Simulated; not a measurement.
# N2Ag2O6, r2SCAN: a self-consistent calculation at fixed positions

Program: an electronic-structure code (development build), plane waves with its own PAW datasets. The cell matches entry 2105349 of the Crystallography Open Database, at 1.034 times its volume per atom.

## Input

Lengths are in Å, energies in eV and positions fractional. Keys for the starting density, mixing and convergence are left out.

```yaml
crystal:
  lattice:
    - [2.609338, 4.519504, 0.0]
    - [-2.609338, 4.519504, 0.0]
    - [-2.609338, 1.506498, 5.589515]
  atoms:
    - { symbol: "N", position: [0.2245, 0.551, 0.6735] }
    - { symbol: "N", position: [0.7245, 0.551, 0.1735] }
    - { symbol: Ag, position: [0.0, 0.0, 0.0] }
    - { symbol: Ag, position: [0.5, 0.0, 0.5] }
    - { symbol: O, position: [0.4956, 0.4826, 0.6624] }
    - { symbol: O, position: [0.0218, 0.8332, 0.6624] }
    - { symbol: O, position: [0.145, 0.3594, 0.6624] }
    - { symbol: O, position: [0.5218, 0.4826, 0.1624] }
    - { symbol: O, position: [0.645, 0.8332, 0.1624] }
    - { symbol: O, position: [0.9956, 0.3594, 0.1624] }
kpoints:
  mp_grid: { grid: [4, 5, 3], shift: [0.0, 0.5, 0.0] }
magnetization:
  spin_polarized: false
scf:
  occupations: { method: fermi_dirac }
  lower_state_search: "off"
hamiltonian:
  pseudopotentials: { kind: paw }
  xc: r2scan
basis:
  ecutwfc: 500
```

## Result

- Free energy: -19376.1266 eV per cell, -1937.6127 eV per atom (its zero depends on the PAW datasets)
- Energy extrapolated to zero smearing: -19376.1266 eV per cell
- Valence electrons: 84
- k-points at the start of the run: 31
- Spin: not polarised

Electrons near each atom are the smooth valence density's integral over a sphere (radii in Å: N 1.02, Ag 1.40, O 0.95). The spheres may overlap, only waves up to 11 Å⁻¹ are summed, and the values aren't ionic charges.

| Atom | Electrons |
|---|---|
| N 1 | 6.40 |
| N 2 | 6.40 |
| Ag 3 | 17.77 |
| Ag 4 | 17.77 |
| O 5 | 5.90 |
| O 6 | 5.90 |
| O 7 | 5.90 |
| O 8 | 5.90 |
| O 9 | 5.90 |
| O 10 | 5.90 |

Long-wave Fourier components of the smooth valence density, as its integral over the cell times exp(-iG·r), in electrons:

| h k l | d, Å | Re | Im |
|---|---|---|---|
| 0 1 0 | 3.978 | 11.6 | 2.05 |
| 1 0 -1 | 3.978 | 11.6 | 2.05 |
| 1 1 1 | 3.978 | 11.6 | -2.05 |
| 0 1 2 | 3.074 | 35.0 | 12.5 |
| 1 0 1 | 3.074 | 35.0 | 12.5 |
| 1 1 -1 | 3.074 | 35.0 | -12.5 |
| 0 0 2 | 2.795 | 9.57 | -27.0 |
| 1 2 1 | 2.609 | 20.8 | 0.00 |
| 1 -1 -1 | 2.609 | 20.8 | 0.00 |
| 2 1 0 | 2.609 | 20.8 | 0.00 |
| 1 2 2 | 2.364 | 8.28 | 5.05 |
| 1 -1 -2 | 2.364 | -8.28 | 5.05 |
| 2 1 1 | 2.364 | -8.28 | -5.05 |
| 2 1 -1 | 2.364 | 8.28 | -5.05 |

This state isn't known to be the ground state.
